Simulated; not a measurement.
# Al4Li4O8, r2SCAN: a self-consistent calculation at fixed positions

Program: an electronic-structure code (development build), plane waves with its own PAW datasets. The cell is a known structure type with other elements put in, at an estimated volume, with no exact symmetry. It was generated, and needn't be a real material.

## Input

Lengths are in Å, energies in eV and positions fractional. Keys for the starting density, mixing and convergence are left out.

```yaml
crystal:
  lattice:
    - [5.28392957, 0.00365758, -0.00691509]
    - [0.00365758, 5.25889106, 0.00482127]
    - [-0.00841996, 0.00587021, 6.38280186]
  atoms:
    - { symbol: Al, position: [0.169234, 0.184584, 0.027368] }
    - { symbol: Al, position: [0.330333, 0.675892, 0.239012] }
    - { symbol: Al, position: [0.835088, 0.82706, 0.501044] }
    - { symbol: Al, position: [0.682093, 0.314731, 0.760743] }
    - { symbol: Li, position: [0.840264, 0.803487, 0.005848] }
    - { symbol: Li, position: [0.702164, 0.328789, 0.244302] }
    - { symbol: Li, position: [0.191365, 0.189369, 0.515673] }
    - { symbol: Li, position: [0.309014, 0.692848, 0.737814] }
    - { symbol: O, position: [0.21349, 0.831984, 0.025774] }
    - { symbol: O, position: [0.672938, 0.709944, 0.278925] }
    - { symbol: O, position: [0.794247, 0.166404, 0.526673] }
    - { symbol: O, position: [0.324186, 0.299657, 0.785549] }
    - { symbol: O, position: [0.714638, 0.654324, 0.719604] }
    - { symbol: O, position: [0.161899, 0.792485, 0.489198] }
    - { symbol: O, position: [0.281309, 0.365262, 0.228513] }
    - { symbol: O, position: [0.846395, 0.202161, 0.971234] }
kpoints:
  mp_grid: { grid: [4, 4, 3], shift: [0.5, 0.0, 0.0] }
magnetization:
  spin_polarized: false
scf:
  occupations: { method: fermi_dirac, width: 0.0284 }
  lower_state_search: "off"
hamiltonian:
  pseudopotentials: { kind: paw }
  xc: r2scan
basis:
  ecutwfc: 500
```

## Result

- Free energy: -7556.1004 eV per cell, -472.2563 eV per atom (its zero depends on the PAW datasets)
- Energy extrapolated to zero smearing: -7556.1004 eV per cell
- Valence electrons: 72
- k-points at the start of the run: 24
- Spin: not polarised

Electrons near each atom are the smooth valence density's integral over a sphere (radii in Å: Al 1.40, Li 1.40, O 0.95). The spheres may overlap, only waves up to 11 Å⁻¹ are summed, and the values aren't ionic charges.

| Atom | Electrons |
|---|---|
| Al 1 | 4.16 |
| Al 2 | 4.42 |
| Al 3 | 4.31 |
| Al 4 | 4.05 |
| Li 5 | 3.29 |
| Li 6 | 3.19 |
| Li 7 | 3.24 |
| Li 8 | 3.46 |
| O 9 | 5.86 |
| O 10 | 5.85 |
| O 11 | 5.84 |
| O 12 | 5.79 |
| O 13 | 5.84 |
| O 14 | 5.84 |
| O 15 | 5.94 |
| O 16 | 5.91 |

Long-wave Fourier components of the smooth valence density, as the integral over the cell of the density times exp(-iG·r), in electrons:

| h k l | d, Å | Re | Im |
|---|---|---|---|
| 0 0 1 | 6.383 | -0.09 | 0.52 |
| 1 0 0 | 5.284 | 2.24 | -0.43 |
| 0 1 0 | 5.259 | -1.60 | 0.75 |
| 1 0 -1 | 4.075 | 1.67 | -2.97 |
| 1 0 1 | 4.065 | -1.17 | -2.40 |
| 0 1 1 | 4.062 | 2.49 | -1.71 |
| 0 1 -1 | 4.055 | -2.72 | -3.23 |
| 1 1 0 | 3.730 | 7.73 | 0.04 |
| 1 -1 0 | 3.725 | 7.05 | 1.12 |
| 1 -1 -1 | 3.221 | -2.09 | 0.56 |
| 1 1 -1 | 3.221 | -0.39 | -1.19 |
| 1 1 1 | 3.220 | 0.65 | -0.45 |
| 1 -1 1 | 3.213 | 2.16 | 0.38 |
| 0 0 2 | 3.191 | 0.43 | -1.21 |

This state isn't known to be the ground state.
